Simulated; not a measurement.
# Si4Rh4Ca2, PBE: a self-consistent calculation at fixed positions

Program: an electronic-structure code (development build), plane waves with its own PAW datasets. The cell is a known structure type with other elements put in, at an estimated volume. It was generated, and needn't be a real material.

## Input

Lengths are in Å, energies in eV and positions fractional. Keys for the starting density, mixing and convergence are left out.

```yaml
crystal:
  lattice:
    - [0.0, 5.04417858, 3.20240259]
    - [0.0, -5.04417858, 3.20240259]
    - [5.84518832, 0.0, -3.20240259]
  atoms:
    - { symbol: Si, position: [0.3202, 0.6798, 0.0] }
    - { symbol: Si, position: [0.6798, 0.3202, 0.0] }
    - { symbol: Si, position: [0.4298, 0.5702, 0.5] }
    - { symbol: Si, position: [0.0702, 0.9298, 0.5] }
    - { symbol: Rh, position: [0.371, 0.371, 0.742] }
    - { symbol: Rh, position: [0.629, 0.629, 0.258] }
    - { symbol: Rh, position: [0.379, 0.879, 0.758] }
    - { symbol: Rh, position: [0.121, 0.621, 0.242] }
    - { symbol: Ca, position: [0.0, 0.0, 0.0] }
    - { symbol: Ca, position: [0.75, 0.25, 0.5] }
kpoints:
  mp_grid: { grid: [4, 4, 3], shift: [0.5, 0.5, 0.5] }
magnetization:
  spin_polarized: true
  magnetic_field: 24.35
scf:
  occupations: { method: fermi_dirac, width: 0.0106 }
hamiltonian:
  pseudopotentials: { kind: paw }
  xc: pbe
basis:
  ecutwfc: 420
```

## Result

- Free energy: -31796.7013 eV per cell, -3179.6701 eV per atom (its zero depends on the PAW datasets)
- Energy extrapolated to zero smearing: -31796.7000 eV per cell
- Valence electrons: 104
- k-points at the start of the run: 16
- Spin: collinear, with every site's spin moment under 0.01 μB

Electrons near each atom are the smooth valence density's integral over a sphere (radii in Å: Si 1.40, Rh 1.40, Ca 1.40). The spheres may overlap, only waves up to 11 Å⁻¹ are summed, and the values aren't ionic charges.

| Atom | Electrons |
|---|---|
| Si 1 | 3.96 |
| Si 2 | 3.96 |
| Si 3 | 3.96 |
| Si 4 | 3.96 |
| Rh 5 | 16.67 |
| Rh 6 | 16.67 |
| Rh 7 | 16.67 |
| Rh 8 | 16.67 |
| Ca 9 | 8.35 |
| Ca 10 | 8.35 |

Long-wave Fourier components of the smooth valence density, as its integral over the cell times exp(-iG·r), in electrons:

| h k l | d, Å | Re | Im |
|---|---|---|---|
| 0 1 0 | 4.908 | -14.0 | 14.0 |
| 0 1 -1 | 4.908 | -14.0 | -14.0 |
| 1 0 0 | 4.908 | -14.0 | -14.0 |
| 1 0 -1 | 4.908 | -14.0 | 14.0 |
| 1 -1 1 | 3.819 | 5.99 | 0.00 |
| 1 -1 -1 | 3.819 | 5.99 | 0.00 |
| 0 1 1 | 3.161 | 21.8 | 21.8 |
| 0 1 -2 | 3.161 | 21.8 | -21.8 |
| 1 0 1 | 3.161 | 21.8 | -21.8 |
| 1 0 -2 | 3.161 | 21.8 | 21.8 |
| 0 0 2 | 2.923 | -26.7 | 0.00 |
| 1 -2 0 | 2.885 | -7.13 | 7.13 |
| 1 -2 1 | 2.885 | -7.12 | -7.12 |
| 2 -1 0 | 2.885 | -7.13 | 7.13 |

This state isn't known to be the ground state.
